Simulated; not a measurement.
# ReBa2O6Ca, r2SCAN +U: a self-consistent calculation at fixed positions

Program: an electronic-structure code (development build), plane waves with its own PAW datasets. The cell is strained, with displaced atoms. It was generated, and needn't be a real material.

## Input

Lengths are in Å, energies in eV and positions fractional. Keys for the starting density, mixing and convergence are left out.

```yaml
crystal:
  lattice:
    - [-0.014933, 5.803985, 0.024429]
    - [5.743909, -0.014933, -0.016922]
    - [2.876506, 2.877176, -4.044203]
  atoms:
    - { symbol: Re, position: [0.004249, 0.997484, 0.001234], spin: 2.0 }
    - { symbol: Ba, position: [0.754146, 0.255225, 0.494971] }
    - { symbol: Ba, position: [0.256837, 0.759048, 0.496619] }
    - { symbol: O, position: [0.259811, 0.219059, 0.990504] }
    - { symbol: O, position: [0.205856, 0.745259, 0.999227] }
    - { symbol: O, position: [0.733645, 0.79141, 0.002008] }
    - { symbol: O, position: [0.789736, 0.250385, 0.007956] }
    - { symbol: O, position: [0.24689, 0.250905, 0.523632] }
    - { symbol: O, position: [0.765022, 0.774037, 0.459888] }
    - { symbol: Ca, position: [0.5002, 0.501207, 0.998072] }
kpoints:
  mp_grid: { grid: [4, 4, 5], shift: [0.5, 0.0, 0.0] }
magnetization:
  spin_polarized: true
scf:
  occupations: { method: fermi_dirac, width: 0.0638 }
hamiltonian:
  pseudopotentials: { kind: paw }
  xc: r2scan
  hubbard: { projectors: atomic, sites: [{ species: Re, l: d, u_eff: 1.6 }] }
basis:
  ecutwfc: 500
```

## Result

- Free energy: -28052.7448 eV per cell, -2805.2745 eV per atom (its zero depends on the PAW datasets)
- Energy extrapolated to zero smearing: -28052.7351 eV per cell
- Valence electrons: 81
- k-points at the start of the run: 40
- Spin: collinear
- Total spin moment of the cell: about 1.0 μB

Electrons near each atom are the smooth valence density's integral over a sphere (radii in Å: Re 1.40, Ba 1.40, O 0.95, Ca 1.40). The spheres may overlap, only waves up to 11 Å⁻¹ are summed, and the values aren't ionic charges. The spin moments are the program's own, from other spheres that don't overlap.

| Atom | Electrons | Spin moment, μB |
|---|---|---|
| Re 1 | 14.86 | 0.42 |
| Ba 2 | 7.41 | 0.01 |
| Ba 3 | 7.41 | 0.01 |
| O 4 | 5.80 | 0.02 |
| O 5 | 5.81 | 0.02 |
| O 6 | 5.77 | 0.02 |
| O 7 | 5.78 | 0.01 |
| O 8 | 5.78 | 0.01 |
| O 9 | 5.82 | 0.02 |
| Ca 10 | 9.09 | 0.01 |

Eigenvalues of the Hubbard occupation matrices (spin up; spin down):

- Re 1 5d: 0.64 0.65 0.68 0.69 0.92; 0.52 0.56 0.56 0.67 0.67

Long-wave Fourier components of the smooth valence density, as the integral over the cell of the density times exp(-iG·r), in electrons:

| h k l | d, Å | Re | Im |
|---|---|---|---|
| 1 0 0 | 4.736 | 6.03 | -0.27 |
| 1 0 1 | 4.698 | 7.89 | -0.42 |
| 0 1 1 | 4.698 | 7.11 | 0.01 |
| 0 1 0 | 4.671 | 6.75 | 0.04 |
| 1 -1 0 | 4.093 | 17.0 | 0.47 |
| 1 1 1 | 4.072 | 16.7 | -0.35 |
| 0 0 1 | 4.048 | 17.4 | -0.80 |
| 2 0 1 | 2.902 | 12.1 | -1.51 |
| 1 -1 -1 | 2.893 | 10.6 | -0.25 |
| 1 1 0 | 2.873 | 10.5 | 0.72 |
| 0 2 1 | 2.872 | 11.6 | -0.87 |
| 1 1 2 | 2.868 | 10.5 | -0.63 |
| 1 -1 1 | 2.864 | 10.7 | -0.01 |
| 2 -1 0 | 2.479 | -4.88 | -0.77 |

This state isn't known to be the ground state.
